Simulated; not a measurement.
# O4Co2Li2, a composed functional: a self-consistent calculation at fixed positions

Program: an electronic-structure code (development build), plane waves with its own PAW datasets. The cell is strained, with displaced atoms. It was generated, and needn't be a real material.

## Input

Lengths are in Å, energies in eV and positions fractional. Keys for the starting density, mixing and convergence are left out.

```yaml
crystal:
  lattice:
    - [4.413791, 2.287611, -0.078503]
    - [-1.57508, 2.467428, 0.028415]
    - [1.382304, 0.765776, 4.650122]
  atoms:
    - { symbol: O, position: [0.251139, 0.522208, 0.661788] }
    - { symbol: O, position: [0.755402, 0.066313, 0.671989] }
    - { symbol: O, position: [0.212002, 0.034317, 0.350388] }
    - { symbol: O, position: [0.686381, 0.417209, 0.332309] }
    - { symbol: Co, position: [0.026688, 0.04331, 0.055589] }
    - { symbol: Co, position: [0.529543, 0.50228, 0.980262] }
    - { symbol: Li, position: [0.983039, 0.469689, 0.481463] }
    - { symbol: Li, position: [0.487733, 0.031427, 0.486757] }
kpoints:
  mp_grid: { grid: [2, 4, 2], shift: [0, 0, 0] }
magnetization:
  spin_polarized: false
scf:
  occupations: { method: fermi_dirac }
hamiltonian:
  pseudopotentials: { kind: paw }
  xc:
    exchange: hjs_pbesol
    correlation: pbesol
    exx: { coeff: 0.29, omega: 0.199 }
total_charge: -1
basis:
  ecutwfc: 420
```

## Result

The hybrid ran on the mesh above. Its free energy and density were then corrected to a 4×6×4 mesh, by adding the change that a PBEsol run showed between the two meshes.

- Free energy: -12843.4367 eV per cell, -1605.4296 eV per atom (its zero depends on the PAW datasets)
- Valence electrons: 65
- k-points at the start of the run: 12
- Spin: not polarised

Electrons near each atom are the smooth valence density's integral over a sphere (radii in Å: O 0.95, Co 1.39, Li 1.40). The spheres may overlap, only waves up to 11 Å⁻¹ are summed, and the values aren't ionic charges.

| Atom | Electrons |
|---|---|
| O 1 | 5.59 |
| O 2 | 5.67 |
| O 3 | 5.70 |
| O 4 | 5.72 |
| Co 5 | 16.47 |
| Co 6 | 16.35 |
| Li 7 | 6.20 |
| Li 8 | 7.05 |

Long-wave Fourier components of the smooth valence density, as its integral over the cell times exp(-iG·r), in electrons:

| h k l | d, Å | Re | Im |
|---|---|---|---|
| 1 0 0 | 4.713 | -0.61 | 0.03 |
| 0 0 1 | 4.674 | 12.4 | -3.35 |
| 1 0 1 | 3.986 | -1.56 | -4.46 |
| 0 1 0 | 2.915 | -0.28 | -8.23 |
| 1 0 -1 | 2.903 | 0.67 | 5.98 |
| 1 -1 0 | 2.587 | 18.6 | -1.03 |
| 0 1 1 | 2.493 | -3.83 | -5.52 |
| 0 1 -1 | 2.454 | 1.30 | 5.11 |
| 1 -1 1 | 2.426 | 13.0 | -4.99 |
| 2 0 1 | 2.424 | 19.0 | -9.99 |
| 1 0 2 | 2.409 | -3.26 | -10.6 |
| 1 1 0 | 2.384 | 22.4 | -6.10 |
| 2 0 0 | 2.356 | 10.6 | -11.0 |
| 0 0 2 | 2.337 | 15.3 | -3.38 |

This state isn't known to be the ground state.
